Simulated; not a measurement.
# PtDy2Si4Be6, PBE: a self-consistent calculation at fixed positions

Program: an electronic-structure code (development build), plane waves with its own PAW datasets. The cell is a known structure type with other elements put in, then strained and with its atoms displaced. It was generated, and needn't be a real material.

## Input

Lengths are in Å, energies in eV and positions fractional. Keys for the starting density, mixing and convergence are left out.

```yaml
crystal:
  lattice:
    - [1.913438, 3.365311, 0.018123]
    - [-1.952665, 3.387959, 0.086061]
    - [-0.26325, -2.006435, 15.309258]
  atoms:
    - { symbol: Pt, position: [0.98385, 0.011714, 0.996802] }
    - { symbol: Dy, position: [0.453371, 0.427297, 0.303597] }
    - { symbol: Dy, position: [0.586632, 0.581513, 0.694569] }
    - { symbol: Si, position: [0.149896, 0.131843, 0.402133] }
    - { symbol: Si, position: [0.84474, 0.855758, 0.599346] }
    - { symbol: Si, position: [0.729892, 0.732602, 0.202141] }
    - { symbol: Si, position: [0.239173, 0.264827, 0.795614] }
    - { symbol: Be, position: [0.826125, 0.812442, 0.444359] }
    - { symbol: Be, position: [0.208206, 0.172089, 0.552817] }
    - { symbol: Be, position: [0.663406, 0.70395, 0.043183] }
    - { symbol: Be, position: [0.299222, 0.326397, 0.951021] }
    - { symbol: Be, position: [0.056899, 0.039318, 0.147833] }
    - { symbol: Be, position: [0.949009, 0.935224, 0.849023] }
kpoints:
  mp_grid: { grid: [5, 5, 2], shift: [0.5, 0.0, 0.5] }
magnetization:
  spin_polarized: false
scf:
  occupations: { method: fermi_dirac }
  lower_state_search: "off"
hamiltonian:
  pseudopotentials: { kind: paw }
  xc: pbe
basis:
  ecutwfc: 420
```

## Result

- Free energy: -36826.7793 eV per cell, -2832.8292 eV per atom (its zero depends on the PAW datasets)
- Energy extrapolated to zero smearing: -36826.0519 eV per cell
- Valence electrons: 86
- k-points at the start of the run: 25
- Spin: not polarised

Electrons near each atom are the smooth valence density's integral over a sphere (radii in Å: Pt 1.40, Dy 1.40, Si 1.40, Be 1.31). The spheres may overlap, only waves up to 11 Å⁻¹ are summed, and the values aren't ionic charges.

| Atom | Electrons |
|---|---|
| Pt 1 | 17.25 |
| Dy 2 | 18.16 |
| Dy 3 | 18.22 |
| Si 4 | 3.59 |
| Si 5 | 3.61 |
| Si 6 | 3.47 |
| Si 7 | 3.49 |
| Be 8 | 1.92 |
| Be 9 | 1.95 |
| Be 10 | 2.00 |
| Be 11 | 2.03 |
| Be 12 | 1.90 |
| Be 13 | 1.95 |

Long-wave Fourier components of the smooth valence density, as its integral over the cell times exp(-iG·r), in electrons:

| h k l | d, Å | Re | Im |
|---|---|---|---|
| 0 0 1 | 15.331 | 2.79 | 0.38 |
| 0 0 2 | 7.666 | -10.9 | 0.36 |
| 0 0 3 | 5.110 | 38.7 | 1.27 |
| 0 0 4 | 3.833 | 16.9 | 1.30 |
| 0 1 0 | 3.372 | -9.13 | 0.09 |
| 1 1 -1 | 3.359 | -10.4 | 4.39 |
| 1 1 0 | 3.354 | 24.1 | -2.53 |
| 1 0 0 | 3.326 | -9.91 | 4.19 |
| 0 1 -1 | 3.312 | 27.9 | -1.64 |
| 1 0 -1 | 3.311 | 26.9 | -1.79 |
| 0 1 1 | 3.275 | 7.81 | -0.56 |
| 1 1 -2 | 3.212 | 11.8 | -0.15 |
| 1 1 1 | 3.201 | 23.5 | -1.80 |
| 1 0 1 | 3.193 | 9.49 | 1.83 |

This state isn't known to be the ground state.
